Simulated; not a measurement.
# Ho2Ga4, PBE: a self-consistent calculation at fixed positions

Program: an electronic-structure code (development build), plane waves with its own PAW datasets. The cell is disordered. It was generated, and needn't be a real material.

## Input

Lengths are in Å, energies in eV and positions fractional. Keys for the starting density, mixing and convergence are left out.

```yaml
crystal:
  lattice:
    - [6.018698, 0.512859, 0.084784]
    - [-0.962421, 5.093768, -0.12619]
    - [-0.623878, -0.310637, 4.403962]
  atoms:
    - { symbol: Ho, position: [0.971524, 0.655964, 0.708087] }
    - { symbol: Ho, position: [0.385676, 0.297513, 0.791528] }
    - { symbol: Ga, position: [0.787883, 0.116814, 0.627497] }
    - { symbol: Ga, position: [0.825391, 0.314458, 0.15559] }
    - { symbol: Ga, position: [0.144621, 0.024676, 0.228878] }
    - { symbol: Ga, position: [0.451825, 0.784041, 0.483754] }
kpoints:
  mp_grid: { grid: [3, 4, 4], shift: [0.0, 0.5, 0.5] }
magnetization:
  spin_polarized: false
scf:
  occupations: { method: fermi_dirac }
  lower_state_search: "off"
hamiltonian:
  pseudopotentials: { kind: paw }
  xc: pbe
basis:
  ecutwfc: 420
```

## Result

- Free energy: -37766.8106 eV per cell, -6294.4684 eV per atom (its zero depends on the PAW datasets)
- Energy extrapolated to zero smearing: -37766.1476 eV per cell
- Valence electrons: 94
- k-points at the start of the run: 24
- Spin: not polarised

Electrons near each atom are the smooth valence density's integral over a sphere (radii in Å: Ho 1.40, Ga 1.40). The spheres may overlap, only waves up to 11 Å⁻¹ are summed, and the values aren't ionic charges.

| Atom | Electrons |
|---|---|
| Ho 1 | 19.04 |
| Ho 2 | 18.98 |
| Ga 3 | 12.32 |
| Ga 4 | 12.19 |
| Ga 5 | 12.11 |
| Ga 6 | 12.01 |

Long-wave Fourier components of the smooth valence density, as its integral over the cell times exp(-iG·r), in electrons:

| h k l | d, Å | Re | Im |
|---|---|---|---|
| 1 0 0 | 5.951 | 8.35 | 0.25 |
| 0 1 0 | 5.141 | 2.50 | -10.8 |
| 0 0 1 | 4.405 | -10.9 | 19.2 |
| 1 -1 0 | 4.125 | -5.74 | -11.5 |
| 1 0 -1 | 3.803 | 5.12 | 0.67 |
| 1 1 0 | 3.692 | 3.59 | 4.12 |
| 0 1 -1 | 3.488 | -5.50 | -3.54 |
| 1 0 1 | 3.326 | 3.56 | -6.70 |
| 0 1 1 | 3.219 | -8.08 | -29.2 |
| 1 -1 -1 | 3.060 | -0.73 | -16.9 |
| 1 1 -1 | 3.055 | 38.8 | 19.5 |
| 2 0 0 | 2.976 | 6.30 | 26.0 |
| 1 -1 1 | 2.965 | 15.9 | -8.29 |
| 2 -1 0 | 2.710 | -22.6 | -38.3 |

This state isn't known to be the ground state.
